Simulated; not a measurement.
# Tl2Ir2Sb8, a composed functional: a self-consistent calculation at fixed positions

Program: an electronic-structure code (development build), plane waves with its own PAW datasets. The cell is a known structure type with other elements put in, at an estimated volume. It was generated, and needn't be a real material.

## Input

Lengths are in Å, energies in eV and positions fractional. Keys for the starting density, mixing and convergence are left out.

```yaml
crystal:
  lattice:
    - [8.695548, 0.0, 0.0]
    - [0.0, 4.423037, 0.0]
    - [0.0, 0.0, 7.95539]
  atoms:
    - { symbol: Tl, position: [0.25, 0.0, 0.60801] }
    - { symbol: Tl, position: [0.75, 0.0, 0.39199] }
    - { symbol: Ir, position: [0.25, 0.0, 0.18371] }
    - { symbol: Ir, position: [0.75, 0.0, 0.81629] }
    - { symbol: Sb, position: [0.06853, 0.5, 0.2991] }
    - { symbol: Sb, position: [0.43147, 0.5, 0.2991] }
    - { symbol: Sb, position: [0.56853, 0.5, 0.7009] }
    - { symbol: Sb, position: [0.93147, 0.5, 0.7009] }
    - { symbol: Sb, position: [0.25, 0.5, 0.94534] }
    - { symbol: Sb, position: [0.75, 0.5, 0.05466] }
    - { symbol: Sb, position: [0.0, 0.0, 0.0] }
    - { symbol: Sb, position: [0.5, 0.0, 0.0] }
kpoints:
  mp_grid: { grid: [2, 4, 3], shift: [0.0, 0.5, 0.5] }
magnetization:
  spin_polarized: false
scf:
  occupations: { method: fermi_dirac }
  lower_state_search: "off"
hamiltonian:
  pseudopotentials: { kind: paw }
  xc:
    exchange: { pbe: { weight: 1.0, kappa: 1.134, mu: 0.103 } }
    correlation: pbe
basis:
  ecutwfc: 420
```

## Result

- Free energy: -97036.1002 eV per cell, -8086.3417 eV per atom (its zero depends on the PAW datasets)
- Energy extrapolated to zero smearing: -97035.9953 eV per cell
- Valence electrons: 180
- k-points at the start of the run: 8
- Spin: not polarised

Electrons near each atom are the smooth valence density's integral over a sphere (radii in Å: Tl 1.40, Ir 1.40, Sb 1.40). The spheres may overlap, only waves up to 11 Å⁻¹ are summed, and the values aren't ionic charges.

| Atom | Electrons |
|---|---|
| Tl 1 | 11.17 |
| Tl 2 | 11.17 |
| Ir 3 | 16.03 |
| Ir 4 | 16.03 |
| Sb 5 | 12.99 |
| Sb 6 | 12.99 |
| Sb 7 | 12.99 |
| Sb 8 | 12.99 |
| Sb 9 | 13.04 |
| Sb 10 | 13.04 |
| Sb 11 | 13.19 |
| Sb 12 | 13.19 |

Long-wave Fourier components of the smooth valence density, as its integral over the cell times exp(-iG·r), in electrons:

| h k l | d, Å | Re | Im |
|---|---|---|---|
| 0 0 1 | 7.955 | 30.9 | 0.00 |
| 1 0 1 | 5.870 | -25.0 | 0.00 |
| 1 0 -1 | 5.870 | 25.0 | 0.00 |
| 0 1 0 | 4.423 | -0.24 | 0.00 |
| 2 0 0 | 4.348 | -15.4 | 0.00 |
| 0 0 2 | 3.978 | -9.98 | 0.00 |
| 0 1 1 | 3.866 | 10.6 | 0.00 |
| 0 1 -1 | 3.866 | 10.6 | 0.00 |
| 2 0 1 | 3.815 | -3.48 | 0.00 |
| 2 0 -1 | 3.815 | -3.48 | 0.00 |
| 1 0 2 | 3.617 | -10.6 | 0.00 |
| 1 0 -2 | 3.617 | 10.6 | 0.00 |
| 1 1 1 | 3.532 | -1.77 | 0.00 |
| 1 1 -1 | 3.532 | 1.77 | 0.00 |

This state isn't known to be the ground state.
